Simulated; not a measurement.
# Ni2Br4, r2SCAN +U: a self-consistent calculation at fixed positions

Program: an electronic-structure code (development build), plane waves with its own PAW datasets. The cell is strained, with displaced atoms. It was generated, and needn't be a real material.

## Input

Lengths are in Å, energies in eV and positions fractional. Keys for the starting density, mixing and convergence are left out.

```yaml
crystal:
  lattice:
    - [5.410509, 3.370794, -0.015338]
    - [-1.787782, 3.343565, 0.050277]
    - [1.749632, 1.187824, 6.230444]
  atoms:
    - { symbol: Ni, position: [0.000422, 0.008791, 0.002484] }
    - { symbol: Ni, position: [0.493783, 0.508583, 0.999432] }
    - { symbol: Br, position: [0.237399, 0.495272, 0.769488] }
    - { symbol: Br, position: [0.741233, 0.012977, 0.768004] }
    - { symbol: Br, position: [0.247751, 0.992388, 0.239906] }
    - { symbol: Br, position: [0.750559, 0.501874, 0.243112] }
kpoints:
  mp_grid: { grid: [3, 5, 3], shift: [0.5, 0.5, 0.0] }
magnetization:
  spin_polarized: false
scf:
  occupations: { method: gaussian, width: 0.0267 }
  lower_state_search: "off"
hamiltonian:
  pseudopotentials: { kind: paw }
  xc: r2scan
  hubbard:
    projectors: all-electron-ortho-atomic
    sites: [{ species: Ni, l: d, u_eff: 4.88 }]
basis:
  ecutwfc: 500
```

## Result

- Free energy: -22859.9665 eV per cell, -3809.9944 eV per atom (its zero depends on the PAW datasets)
- Energy extrapolated to zero smearing: -22859.9665 eV per cell
- Valence electrons: 64
- k-points at the start of the run: 23
- Spin: not polarised

Electrons near each atom are the smooth valence density's integral over a sphere (radii in Å: Ni 1.38, Br 1.40). The spheres may overlap, only waves up to 11 Å⁻¹ are summed, and the values aren't ionic charges.

| Atom | Electrons |
|---|---|
| Ni 1 | 17.15 |
| Ni 2 | 17.13 |
| Br 3 | 6.11 |
| Br 4 | 6.08 |
| Br 5 | 6.08 |
| Br 6 | 6.08 |

Eigenvalues of the Hubbard occupation matrices (for one spin):

- Ni 1 3d: 0.33 0.99 0.99 1.00 1.00
- Ni 2 3d: 0.33 0.99 0.99 1.00 1.00

Long-wave Fourier components of the smooth valence density, as the integral over the cell of the density times exp(-iG·r), in electrons:

| h k l | d, Å | Re | Im |
|---|---|---|---|
| 0 0 1 | 6.234 | 35.1 | -0.28 |
| 1 0 0 | 6.033 | 0.24 | -0.66 |
| 1 0 1 | 5.245 | 0.06 | -1.11 |
| 0 1 0 | 3.782 | -0.05 | -0.23 |
| 1 0 -1 | 3.778 | 0.01 | -0.48 |
| 1 1 0 | 3.286 | 27.9 | -1.02 |
| 0 1 1 | 3.273 | 0.56 | -0.31 |
| 1 0 2 | 3.216 | -0.19 | -1.15 |
| 0 1 -1 | 3.196 | -0.48 | 0.21 |
| 1 1 1 | 3.174 | 15.2 | -1.18 |
| 2 0 1 | 3.132 | 27.3 | 0.82 |
| 1 -1 0 | 3.129 | 26.8 | 1.97 |
| 0 0 2 | 3.117 | 15.6 | 0.44 |
| 2 0 0 | 3.017 | 15.6 | 0.15 |

This state isn't known to be the ground state. Spin polarisation was switched off, and a magnetic state may lie much lower.
